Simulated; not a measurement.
# Ca2N, PBEsol: a self-consistent calculation at fixed positions

Program: an electronic-structure code (development build), plane waves with its own PAW datasets. The cell is strained, with displaced atoms. It was generated, and needn't be a real material.

## Input

Lengths are in Å, energies in eV and positions fractional. Keys for the starting density, mixing and convergence are left out.

```yaml
crystal:
  lattice:
    - [1.842605, 3.326514, -0.046179]
    - [-1.82013, 3.313538, -0.053561]
    - [-1.814752, 0.999782, 6.35912]
  atoms:
    - { symbol: Ca, position: [0.266215, 0.461256, 0.798767] }
    - { symbol: Ca, position: [0.743216, 0.554861, 0.195004] }
    - { symbol: "N", position: [0.962762, 0.969663, 0.988686] }
kpoints:
  mp_grid: { grid: [6, 6, 3], shift: [0.5, 0.5, 0.5] }
magnetization:
  spin_polarized: false
scf:
  occupations: { method: gaussian, width: 0.0501 }
  lower_state_search: "off"
hamiltonian:
  pseudopotentials: { kind: paw }
  xc: pbesol
basis:
  ecutwfc: 420
```

## Result

- Free energy: -3968.1453 eV per cell, -1322.7151 eV per atom (its zero depends on the PAW datasets)
- Energy extrapolated to zero smearing: -3968.1441 eV per cell
- Valence electrons: 25
- k-points at the start of the run: 54
- Spin: not polarised

Electrons near each atom are the smooth valence density's integral over a sphere (radii in Å: Ca 1.40, N 1.02). The spheres may overlap, only waves up to 11 Å⁻¹ are summed, and the values aren't ionic charges.

| Atom | Electrons |
|---|---|
| Ca 1 | 8.56 |
| Ca 2 | 8.51 |
| N 3 | 4.67 |

Long-wave Fourier components of the smooth valence density, as the integral over the cell of the density times exp(-iG·r), in electrons:

| h k l | d, Å | Re | Im |
|---|---|---|---|
| 0 0 1 | 6.377 | 10.2 | 0.46 |
| 1 1 0 | 3.287 | 0.88 | 1.85 |
| 0 0 2 | 3.189 | -5.57 | 0.18 |
| 1 0 0 | 3.166 | 2.79 | 0.90 |
| 0 1 1 | 3.144 | 3.22 | 0.99 |
| 1 1 1 | 3.106 | -8.29 | 2.43 |
| 1 0 -1 | 3.059 | -7.53 | 1.13 |
| 0 1 0 | 3.049 | -7.40 | 1.23 |
| 1 1 -1 | 2.767 | 12.0 | 0.30 |
| 1 0 1 | 2.655 | 12.3 | 0.87 |
| 0 1 2 | 2.636 | 12.3 | 0.93 |
| 0 1 -1 | 2.476 | -2.75 | 0.72 |
| 1 0 -2 | 2.476 | -2.42 | 0.61 |
| 1 1 2 | 2.470 | -1.61 | 1.64 |

This state isn't known to be the ground state.
